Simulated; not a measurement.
# TmCd, PBE: a self-consistent calculation at fixed positions

Program: an electronic-structure code (development build), plane waves with its own PAW datasets. The cell is a known structure type with other elements put in, then strained and with its atoms displaced. It was generated, and needn't be a real material.

## Input

Lengths are in Å, energies in eV and positions fractional. Keys for the starting density, mixing and convergence are left out.

```yaml
crystal:
  lattice:
    - [3.838166, -0.084742, 0.004743]
    - [-0.084742, 3.976665, 0.00553]
    - [0.004743, 0.00553, 3.825214]
  atoms:
    - { symbol: Tm, position: [0.495989, 0.556807, 0.46963] }
    - { symbol: Cd, position: [0.001252, 0.994861, 0.016481] }
kpoints:
  mp_grid: { grid: [5, 5, 5], shift: [0.0, 0.5, 0.0] }
magnetization:
  spin_polarized: false
scf:
  occupations: { method: fermi_dirac }
  lower_state_search: "off"
hamiltonian:
  pseudopotentials: { kind: paw }
  xc: pbe
basis:
  ecutwfc: 420
```

## Result

- Free energy: -21166.5577 eV per cell, -10583.2788 eV per atom (its zero depends on the PAW datasets)
- Energy extrapolated to zero smearing: -21166.3644 eV per cell
- Valence electrons: 43
- k-points at the start of the run: 63
- Spin: not polarised

Electrons near each atom are the smooth valence density's integral over a sphere (radii in Å: Tm 1.40, Cd 1.40). The spheres may overlap, only waves up to 11 Å⁻¹ are summed, and the values aren't ionic charges.

| Atom | Electrons |
|---|---|
| Tm 1 | 20.80 |
| Cd 2 | 18.75 |

Long-wave Fourier components of the smooth valence density, as its integral over the cell times exp(-iG·r), in electrons:

| h k l | d, Å | Re | Im |
|---|---|---|---|
| 0 1 0 | 3.974 | -1.14 | 6.83 |
| 1 0 0 | 3.836 | -2.26 | -0.57 |
| 0 0 1 | 3.825 | -2.03 | -4.98 |
| 1 -1 0 | 2.821 | 27.0 | 5.16 |
| 0 1 1 | 2.760 | 27.4 | -3.38 |
| 0 1 -1 | 2.752 | 25.3 | -6.09 |
| 1 0 1 | 2.712 | 26.9 | 1.80 |
| 1 0 -1 | 2.705 | 27.0 | -1.25 |
| 1 1 0 | 2.702 | 26.4 | -4.52 |
| 1 -1 -1 | 2.271 | -2.37 | -1.83 |
| 1 -1 1 | 2.271 | -0.60 | -8.67 |
| 1 1 1 | 2.211 | -2.49 | 1.00 |
| 1 1 -1 | 2.203 | -0.97 | 7.72 |
| 0 2 0 | 1.987 | 17.9 | -7.02 |

This state isn't known to be the ground state.
